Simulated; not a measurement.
# Sn2Al2Y3, r2SCAN: a self-consistent calculation at fixed positions

Program: an electronic-structure code (development build), plane waves with its own PAW datasets. The cell is a known structure type with other elements put in, at an estimated volume, with no exact symmetry. It was generated, and needn't be a real material.

## Input

Lengths are in Å, energies in eV and positions fractional. Keys for the starting density, mixing and convergence are left out.

```yaml
crystal:
  lattice:
    - [0.12117744, -0.09756638, 4.72803125]
    - [4.34927358, -0.1053668, 0.10943767]
    - [1.88048347, 9.97800841, -2.50461679]
  atoms:
    - { symbol: Sn, position: [0.341307, 0.619475, 0.720702] }
    - { symbol: Sn, position: [0.661025, 0.383801, 0.288258] }
    - { symbol: Al, position: [0.429663, 0.070664, 0.874904] }
    - { symbol: Al, position: [0.566439, 0.937709, 0.133955] }
    - { symbol: "Y", position: [0.00721, 0.51204, 0.006881] }
    - { symbol: "Y", position: [0.157366, 0.80906, 0.37101] }
    - { symbol: "Y", position: [0.798402, 0.156565, 0.644733] }
kpoints:
  mp_grid: { grid: [4, 4, 2], shift: [0.0, 0.5, 0.5] }
magnetization:
  spin_polarized: false
scf:
  occupations: { method: gaussian, width: 0.1671 }
  lower_state_search: "off"
hamiltonian:
  pseudopotentials: { kind: paw }
  xc: r2scan
basis:
  ecutwfc: 500
```

## Result

- Free energy: -24741.0481 eV per cell, -3534.4354 eV per atom (its zero depends on the PAW datasets)
- Energy extrapolated to zero smearing: -24741.0185 eV per cell
- Valence electrons: 67
- k-points at the start of the run: 16
- Spin: not polarised

Electrons near each atom are the smooth valence density's integral over a sphere (radii in Å: Sn 1.40, Al 1.40, Y 1.40). The spheres may overlap, only waves up to 11 Å⁻¹ are summed, and the values aren't ionic charges.

| Atom | Electrons |
|---|---|
| Sn 1 | 12.38 |
| Sn 2 | 12.38 |
| Al 3 | 2.08 |
| Al 4 | 2.08 |
| Y 5 | 8.64 |
| Y 6 | 8.71 |
| Y 7 | 8.69 |

Long-wave Fourier components of the smooth valence density, as its integral over the cell times exp(-iG·r), in electrons:

| h k l | d, Å | Re | Im |
|---|---|---|---|
| 0 0 1 | 9.968 | -5.05 | 0.27 |
| 0 0 2 | 4.984 | -15.1 | 0.71 |
| 1 0 -1 | 4.634 | -4.67 | 0.71 |
| 1 0 0 | 4.555 | -0.35 | 0.61 |
| 0 1 0 | 4.283 | -13.5 | 1.36 |
| 0 1 1 | 4.202 | -9.65 | 1.43 |
| 1 0 -2 | 3.920 | 10.0 | -2.04 |
| 1 0 1 | 3.781 | 11.6 | -2.36 |
| 0 1 -1 | 3.714 | -2.13 | -1.47 |
| 0 1 2 | 3.560 | 0.86 | -0.36 |
| 0 0 3 | 3.323 | 24.8 | -2.99 |
| 1 1 0 | 3.277 | 21.0 | 3.19 |
| 1 1 -1 | 3.172 | -11.9 | -1.56 |
| 1 -1 -1 | 3.120 | 21.1 | 0.94 |

This state isn't known to be the ground state.
